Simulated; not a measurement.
# Sc2Sn2Pt4In4As4, r2SCAN: a self-consistent calculation at fixed positions

Program: an electronic-structure code (development build), plane waves with its own PAW datasets. The cell is a stack of two films. It was generated, and needn't be a real material.

## Input

Lengths are in Å, energies in eV and positions fractional. Keys for the starting density, mixing and convergence are left out.

```yaml
crystal:
  lattice:
    - [4.462727, -0.051121, 0.018298]
    - [2.187091, 3.975489, 0.030696]
    - [0.089474, 0.121665, 22.122492]
  atoms:
    - { symbol: Sc, position: [0.993614, 0.151729, 0.081628] }
    - { symbol: Sc, position: [0.350174, 0.476657, 0.261891] }
    - { symbol: Sn, position: [0.664717, 0.830845, 0.16561] }
    - { symbol: Sn, position: [0.012962, 0.116638, 0.351088] }
    - { symbol: Pt, position: [0.626684, 0.850786, 0.018306] }
    - { symbol: Pt, position: [0.007275, 0.144754, 0.199724] }
    - { symbol: Pt, position: [0.359392, 0.489773, 0.118713] }
    - { symbol: Pt, position: [0.647232, 0.822968, 0.298475] }
    - { symbol: In, position: [0.379371, 0.357703, 0.451424] }
    - { symbol: In, position: [0.718846, 0.679063, 0.596276] }
    - { symbol: In, position: [0.085333, 0.969865, 0.746892] }
    - { symbol: In, position: [0.398913, 0.35335, 0.895408] }
    - { symbol: As, position: [0.708749, 0.674681, 0.488717] }
    - { symbol: As, position: [0.043258, 0.961706, 0.644649] }
    - { symbol: As, position: [0.404467, 0.314093, 0.785684] }
    - { symbol: As, position: [0.692143, 0.644231, 0.931523] }
kpoints:
  mp_grid: { grid: [5, 5, 1], shift: [0.0, 0.5, 0.5] }
magnetization:
  spin_polarized: false
scf:
  occupations: { method: fermi_dirac, width: 0.0251 }
  lower_state_search: "off"
hamiltonian:
  pseudopotentials: { kind: paw }
  xc: r2scan
basis:
  ecutwfc: 500
```

## Result

- Free energy: -108415.9781 eV per cell, -6775.9986 eV per atom (its zero depends on the PAW datasets)
- Energy extrapolated to zero smearing: -108415.9707 eV per cell
- Valence electrons: 234
- k-points at the start of the run: 13
- Spin: not polarised

Electrons near each atom are the smooth valence density's integral over a sphere (radii in Å: Sc 1.40, Sn 1.40, Pt 1.40, In 1.40, As 1.40). The spheres may overlap, only waves up to 11 Å⁻¹ are summed, and the values aren't ionic charges.

| Atom | Electrons |
|---|---|
| Sc 1 | 9.60 |
| Sc 2 | 9.53 |
| Sn 3 | 12.39 |
| Sn 4 | 12.19 |
| Pt 5 | 17.18 |
| Pt 6 | 17.12 |
| Pt 7 | 17.06 |
| Pt 8 | 17.07 |
| In 9 | 11.34 |
| In 10 | 11.50 |
| In 11 | 11.59 |
| In 12 | 11.56 |
| As 13 | 14.18 |
| As 14 | 14.25 |
| As 15 | 14.14 |
| As 16 | 14.64 |

Long-wave Fourier components of the smooth valence density, as its integral over the cell times exp(-iG·r), in electrons:

| h k l | d, Å | Re | Im |
|---|---|---|---|
| 0 0 1 | 22.121 | 18.4 | -31.8 |
| 0 0 2 | 11.060 | -12.8 | -15.5 |
| 0 0 3 | 7.374 | -6.93 | 2.85 |
| 0 0 4 | 5.530 | 1.58 | 5.35 |
| 0 0 5 | 4.424 | -10.8 | 6.31 |
| 0 1 0 | 4.000 | 5.75 | 13.3 |
| 0 1 1 | 3.944 | -2.72 | -8.86 |
| 1 0 0 | 3.935 | -18.0 | 16.2 |
| 0 1 -1 | 3.929 | -5.03 | -2.72 |
| 1 0 1 | 3.875 | -7.80 | -1.28 |
| 1 0 -1 | 3.873 | -28.8 | -3.84 |
| 1 1 0 | 3.860 | -10.3 | -8.18 |
| 1 1 1 | 3.811 | -15.7 | 14.8 |
| 1 1 -1 | 3.794 | 7.55 | -1.97 |

This state isn't known to be the ground state.
